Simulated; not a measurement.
# Mg2C2O6Bi2Au2Ba2, PBEsol: a self-consistent calculation at fixed positions

Program: an electronic-structure code (development build), plane waves with its own PAW datasets. The cell is a stack of two films. It was generated, and needn't be a real material.

## Input

Lengths are in Å, energies in eV and positions fractional. Keys for the starting density, mixing and convergence are left out.

```yaml
crystal:
  lattice:
    - [5.283084, 0.03666, -0.005672]
    - [2.125489, -4.200682, -0.131261]
    - [-0.014205, 0.404188, 13.203445]
  atoms:
    - { symbol: Mg, position: [0.516964, 0.817551, 0.109815] }
    - { symbol: Mg, position: [0.891595, 0.116727, 0.268043] }
    - { symbol: C, position: [0.203957, 0.46337, 0.196366] }
    - { symbol: C, position: [0.815693, 0.144193, 0.042096] }
    - { symbol: O, position: [0.165234, 0.334396, 0.280233] }
    - { symbol: O, position: [0.212752, 0.745687, 0.191957] }
    - { symbol: O, position: [0.264439, 0.289627, 0.113776] }
    - { symbol: O, position: [0.652369, 0.88304, 0.262953] }
    - { symbol: O, position: [0.798263, 0.882929, 0.037433] }
    - { symbol: O, position: [0.756554, 0.329737, 0.12455] }
    - { symbol: Bi, position: [0.178482, 0.364349, 0.589976] }
    - { symbol: Bi, position: [0.524445, 0.687156, 0.90102] }
    - { symbol: Au, position: [0.855426, 0.041068, 0.753981] }
    - { symbol: Au, position: [0.838055, 0.031873, 0.425093] }
    - { symbol: Ba, position: [0.194259, 0.371064, 0.903793] }
    - { symbol: Ba, position: [0.50513, 0.717821, 0.582251] }
kpoints:
  mp_grid: { grid: [4, 4, 2], shift: [0.0, 0.0, 0.0] }
magnetization:
  spin_polarized: false
scf:
  occupations: { method: fermi_dirac, width: 0.0238 }
  lower_state_search: "off"
hamiltonian:
  pseudopotentials: { kind: paw }
  xc: pbesol
basis:
  ecutwfc: 420
```

## Result

- Free energy: -69900.9729 eV per cell, -4368.8108 eV per atom (its zero depends on the PAW datasets)
- Energy extrapolated to zero smearing: -69900.9649 eV per cell
- Valence electrons: 152
- k-points at the start of the run: 20
- Spin: not polarised

Electrons near each atom are the smooth valence density's integral over a sphere (radii in Å: Mg 1.40, C 1.06, O 0.95, Bi 1.40, Au 1.40, Ba 1.40). The spheres may overlap, only waves up to 11 Å⁻¹ are summed, and the values aren't ionic charges.

| Atom | Electrons |
|---|---|
| Mg 1 | 9.69 |
| Mg 2 | 9.82 |
| C 3 | 5.50 |
| C 4 | 5.01 |
| O 5 | 5.79 |
| O 6 | 5.89 |
| O 7 | 5.99 |
| O 8 | 5.44 |
| O 9 | 5.96 |
| O 10 | 5.90 |
| Bi 11 | 12.99 |
| Bi 12 | 13.06 |
| Au 13 | 17.66 |
| Au 14 | 17.78 |
| Ba 15 | 7.55 |
| Ba 16 | 7.55 |

Long-wave Fourier components of the smooth valence density, as its integral over the cell times exp(-iG·r), in electrons:

| h k l | d, Å | Re | Im |
|---|---|---|---|
| 0 0 1 | 13.185 | 9.38 | -11.1 |
| 0 0 2 | 6.592 | -6.92 | -9.43 |
| 1 0 0 | 4.729 | 9.91 | 17.0 |
| 1 0 1 | 4.488 | -15.6 | -4.05 |
| 1 0 -1 | 4.416 | -18.4 | 1.75 |
| 0 0 3 | 4.395 | -11.3 | 3.22 |
| 1 1 0 | 4.212 | 7.45 | 10.9 |
| 0 1 0 | 4.209 | 22.4 | -6.35 |
| 0 1 -1 | 4.083 | -5.31 | 18.2 |
| 1 1 -1 | 4.058 | -6.25 | -15.2 |
| 1 1 1 | 3.968 | -2.23 | -10.6 |
| 0 1 1 | 3.941 | -10.7 | 5.41 |
| 1 0 2 | 3.890 | -29.7 | 4.05 |
| 1 0 -2 | 3.797 | 2.39 | -8.68 |

This state isn't known to be the ground state.
